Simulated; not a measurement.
# Cu2Ag2S2, r2SCAN with spin-orbit coupling: a self-consistent calculation at fixed positions

Program: an electronic-structure code (development build), plane waves with its own PAW datasets. The cell is strained, with displaced atoms. It was generated, and needn't be a real material.

## Input

Lengths are in Å, energies in eV and positions fractional. Keys for the starting density, mixing and convergence are left out.

```yaml
crystal:
  lattice:
    - [2.163801, 3.366479, 0.107457]
    - [2.006638, -3.270073, -0.081012]
    - [-0.051907, -0.226921, -7.869773]
  atoms:
    - { symbol: Cu, position: [0.426006, 0.560589, 0.762745] }
    - { symbol: Cu, position: [0.524637, 0.428776, 0.244935] }
    - { symbol: Ag, position: [0.962395, 0.987031, 0.480243] }
    - { symbol: Ag, position: [0.011917, 0.987042, 0.969399] }
    - { symbol: S, position: [0.786633, 0.199283, 0.755833] }
    - { symbol: S, position: [0.246668, 0.775857, 0.242538] }
kpoints:
  mp_grid: { grid: [5, 5, 3], shift: [0.5, 0.0, 0.5] }
magnetization:
  noncollinear: true
  spin_orbit: true
scf:
  occupations: { method: methfessel_paxton, width: 0.0114 }
hamiltonian:
  pseudopotentials: { kind: paw_fr }
  xc: r2scan
basis:
  ecutwfc: 500
```

## Result

- Free energy: -30262.9362 eV per cell, -5043.8227 eV per atom (its zero depends on the PAW datasets)
- Energy extrapolated to zero smearing: -30262.9362 eV per cell
- Valence electrons: 88
- k-points at the start of the run: 38
- Spin: spinor wavefunctions, with every site's spin moment under 0.01 μB

Electrons near each atom are the smooth valence density's integral over a sphere (radii in Å: Cu 1.40, Ag 1.40, S 1.32). The spheres may overlap, only waves up to 11 Å⁻¹ are summed, and the values aren't ionic charges.

| Atom | Electrons |
|---|---|
| Cu 1 | 18.65 |
| Cu 2 | 18.78 |
| Ag 3 | 17.96 |
| Ag 4 | 18.28 |
| S 5 | 5.66 |
| S 6 | 5.57 |

Long-wave Fourier components of the smooth valence density, as the integral over the cell of the density times exp(-iG·r), in electrons:

| h k l | d, Å | Re | Im |
|---|---|---|---|
| 0 0 1 | 7.860 | 2.28 | 1.15 |
| 0 0 2 | 3.930 | -11.4 | 10.7 |
| 1 0 0 | 3.603 | -0.75 | -2.46 |
| 0 1 0 | 3.456 | 0.89 | 1.43 |
| 1 0 -1 | 3.326 | -5.02 | -7.70 |
| 1 -1 0 | 3.312 | 43.6 | 3.83 |
| 1 0 1 | 3.226 | 2.42 | -1.56 |
| 0 1 1 | 3.188 | -8.16 | 1.19 |
| 0 1 -1 | 3.140 | 4.91 | -0.71 |
| 1 -1 -1 | 3.116 | 21.5 | -2.09 |
| 1 -1 1 | 2.992 | -19.5 | -4.37 |
| 1 0 -2 | 2.711 | 46.8 | -0.15 |
| 0 1 2 | 2.622 | 43.9 | 8.35 |
| 0 0 3 | 2.620 | -6.15 | 2.39 |

This state isn't known to be the ground state.
